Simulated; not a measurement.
# SnLi2Au, PBE: a self-consistent calculation at fixed positions

Program: an electronic-structure code (development build), plane waves with its own PAW datasets. The cell is strained, with displaced atoms. It was generated, and needn't be a real material.

## Input

Lengths are in Å, energies in eV and positions fractional. Keys for the starting density, mixing and convergence are left out.

```yaml
crystal:
  lattice:
    - [-0.018942, 3.348266, 3.321162]
    - [3.246212, 0.042841, 3.259379]
    - [3.250576, 3.290847, 0.038477]
  atoms:
    - { symbol: Sn, position: [0.006537, 0.040678, 0.97404] }
    - { symbol: Li, position: [0.491914, 0.503854, 0.561299] }
    - { symbol: Li, position: [0.247927, 0.294756, 0.206543] }
    - { symbol: Au, position: [0.769403, 0.735952, 0.72045] }
kpoints:
  mp_grid: { grid: [5, 5, 5], shift: [0.5, 0.0, 0.5] }
magnetization:
  spin_polarized: false
scf:
  occupations: { method: fermi_dirac }
  lower_state_search: "off"
hamiltonian:
  pseudopotentials: { kind: paw }
  xc: pbe
basis:
  ecutwfc: 420
```

## Result

- Free energy: -19584.7334 eV per cell, -4896.1834 eV per atom (its zero depends on the PAW datasets)
- Energy extrapolated to zero smearing: -19584.7133 eV per cell
- Valence electrons: 39
- k-points at the start of the run: 63
- Spin: not polarised

Electrons near each atom are the smooth valence density's integral over a sphere (radii in Å: Sn 1.40, Li 1.40, Au 1.40). The spheres may overlap, only waves up to 11 Å⁻¹ are summed, and the values aren't ionic charges.

| Atom | Electrons |
|---|---|
| Sn 1 | 12.34 |
| Li 2 | 2.77 |
| Li 3 | 2.72 |
| Au 4 | 17.90 |

Long-wave Fourier components of the smooth valence density, as the integral over the cell of the density times exp(-iG·r), in electrons:

| h k l | d, Å | Re | Im |
|---|---|---|---|
| 1 0 0 | 3.835 | 9.39 | 11.3 |
| 1 1 1 | 3.805 | 9.79 | -12.2 |
| 0 0 1 | 3.747 | 5.58 | 13.9 |
| 0 1 0 | 3.740 | 5.40 | 9.38 |
| 1 0 1 | 3.297 | -3.90 | -0.94 |
| 1 1 0 | 3.270 | -4.11 | -1.57 |
| 0 1 1 | 3.258 | -3.52 | -4.97 |
| 2 1 1 | 2.358 | 18.3 | -1.29 |
| 1 -1 0 | 2.322 | 17.8 | 0.06 |
| 1 0 -1 | 2.316 | 17.4 | -3.65 |
| 1 1 2 | 2.312 | 17.1 | 2.43 |
| 1 2 1 | 2.300 | 17.1 | -1.29 |
| 0 1 -1 | 2.287 | 17.0 | -3.58 |
| 2 0 1 | 2.005 | 2.93 | -4.75 |

This state isn't known to be the ground state.
